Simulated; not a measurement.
# ONC2H7, PBE0: a self-consistent calculation at fixed positions

Program: an electronic-structure code (development build), plane waves with its own PAW datasets. The system is an isolated atom, molecule or cluster in a periodic box.

## Input

Lengths are in Å, energies in eV and positions fractional. Keys for the starting density, mixing and convergence are left out.

```yaml
crystal:
  lattice:
    - [13.690057, 0.0, 0.0]
    - [0.0, 15.435088, 0.0]
    - [0.0, 0.0, 14.11873]
  atoms:
    - { symbol: O, position: [0.518848028, 0.634735871, 0.570277631] }
    - { symbol: "N", position: [0.515941111, 0.57899075, 0.492268499] }
    - { symbol: C, position: [0.48188285, 0.493089655, 0.525210795] }
    - { symbol: C, position: [0.47962836, 0.431226235, 0.43865686] }
    - { symbol: H, position: [0.588176735, 0.623070083, 0.600680511] }
    - { symbol: H, position: [0.445337538, 0.607161774, 0.449433561] }
    - { symbol: H, position: [0.533968727, 0.472382123, 0.568565281] }
    - { symbol: H, position: [0.411823265, 0.499999435, 0.553488649] }
    - { symbol: H, position: [0.420983021, 0.44691059, 0.399674424] }
    - { symbol: H, position: [0.484373649, 0.365264129, 0.467558372] }
    - { symbol: H, position: [0.545925747, 0.44678948, 0.399319489] }
kpoints:
  mp_grid: { grid: [1, 1, 1], shift: [0, 0, 0] }
magnetization:
  spin_polarized: false
scf:
  occupations: { method: gaussian, width: 0.1764 }
hamiltonian:
  pseudopotentials: { kind: paw }
  xc: pbe0
basis:
  ecutwfc: 420
```

## Result

- Free energy: -1562.7473 eV per cell, -142.0679 eV per atom (its zero depends on the PAW datasets)
- Valence electrons: 26
- k-points at the start of the run: 1
- Spin: not polarised

Electrons near each atom are the smooth valence density's integral over a sphere (radii in Å: O 0.95, N 1.02, C 1.06, H 0.66). The spheres may overlap, only waves up to 11 Å⁻¹ are summed, and the values aren't ionic charges.

| Atom | Electrons |
|---|---|
| O 1 | 5.91 |
| N 2 | 5.35 |
| C 3 | 4.86 |
| C 4 | 4.71 |
| H 5 | 0.86 |
| H 6 | 0.70 |
| H 7 | 1.03 |
| H 8 | 0.95 |
| H 9 | 1.00 |
| H 10 | 0.87 |
| H 11 | 0.88 |

Long-wave Fourier components of the smooth valence density, as its integral over the cell times exp(-iG·r), in electrons:

| h k l | d, Å | Re | Im |
|---|---|---|---|
| 0 1 0 | 15.435 | -21.6 | 4.79 |
| 0 0 1 | 14.119 | -23.8 | 1.06 |
| 1 0 0 | 13.690 | -24.8 | -0.15 |
| 0 1 1 | 10.418 | 16.8 | -4.80 |
| 0 1 -1 | 10.418 | 22.8 | -4.02 |
| 1 1 0 | 10.242 | 19.4 | -4.21 |
| 1 -1 0 | 10.242 | 21.8 | 5.05 |
| 1 0 1 | 9.828 | 22.1 | -0.86 |
| 1 0 -1 | 9.828 | 23.4 | 1.21 |
| 1 1 1 | 8.290 | -14.5 | 4.00 |
| 1 1 -1 | 8.290 | -21.2 | 3.73 |
| 1 -1 1 | 8.290 | -22.4 | -4.04 |
| 1 -1 -1 | 8.290 | -17.6 | -5.31 |
| 0 2 0 | 7.718 | 11.2 | -5.89 |

This state isn't known to be the ground state.
